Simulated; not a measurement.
# Cl2O2Sc2, a composed functional: a self-consistent calculation at fixed positions

Program: an electronic-structure code (development build), plane waves with its own PAW datasets. The cell is a known structure type with other elements put in, at an estimated volume. It was generated, and needn't be a real material.

## Input

Lengths are in Å, energies in eV and positions fractional. Keys for the starting density, mixing and convergence are left out.

```yaml
crystal:
  lattice:
    - [3.460495, 0.0, 0.0]
    - [0.0, 3.854058, 0.0]
    - [0.0, 0.0, 8.479455]
  atoms:
    - { symbol: Cl, position: [0.25, 0.25, 0.16758] }
    - { symbol: Cl, position: [0.75, 0.75, 0.83242] }
    - { symbol: O, position: [0.75, 0.75, 0.4679] }
    - { symbol: O, position: [0.25, 0.25, 0.5321] }
    - { symbol: Sc, position: [0.75, 0.25, 0.39341] }
    - { symbol: Sc, position: [0.25, 0.75, 0.60659] }
kpoints:
  mp_grid: { grid: [4, 3, 1], shift: [0, 0, 0] }
magnetization:
  spin_polarized: false
scf:
  occupations: { method: fermi_dirac }
hamiltonian:
  pseudopotentials: { kind: paw }
  xc: { preset: r2scan0, exx: 0.075 }
basis:
  ecutwfc: 500
```

## Result

The hybrid ran on the mesh above. Its free energy and density were then corrected to a 5×5×2 mesh, by adding the change that an r2SCAN run showed between the two meshes.

- Free energy: -7598.9878 eV per cell, -1266.4980 eV per atom (its zero depends on the PAW datasets)
- Valence electrons: 48
- k-points at the start of the run: 6
- Spin: not polarised

Electrons near each atom are the smooth valence density's integral over a sphere (radii in Å: Cl 1.28, O 0.95, Sc 1.40). The spheres may overlap, only waves up to 11 Å⁻¹ are summed, and the values aren't ionic charges.

| Atom | Electrons |
|---|---|
| Cl 1 | 6.24 |
| Cl 2 | 6.24 |
| O 3 | 5.86 |
| O 4 | 5.86 |
| Sc 5 | 9.97 |
| Sc 6 | 9.97 |

Long-wave Fourier components of the smooth valence density, as its integral over the cell times exp(-iG·r), in electrons:

| h k l | d, Å | Re | Im |
|---|---|---|---|
| 0 0 1 | 8.479 | -20.6 | 0.00 |
| 0 0 2 | 4.240 | 8.26 | 0.00 |
| 0 1 1 | 3.509 | -14.2 | 0.00 |
| 0 1 -1 | 3.509 | 14.2 | 0.00 |
| 1 0 1 | 3.204 | 3.25 | 0.00 |
| 1 0 -1 | 3.204 | -3.25 | 0.00 |
| 0 1 2 | 2.852 | 2.75 | 0.00 |
| 0 1 -2 | 2.852 | -2.75 | 0.00 |
| 0 0 3 | 2.826 | -8.73 | 0.00 |
| 1 0 2 | 2.681 | -19.3 | 0.00 |
| 1 0 -2 | 2.681 | 19.3 | 0.00 |
| 1 1 0 | 2.575 | -2.72 | 0.00 |
| 1 -1 0 | 2.575 | 2.72 | 0.00 |
| 1 1 1 | 2.464 | -2.84 | 0.00 |

This state isn't known to be the ground state.
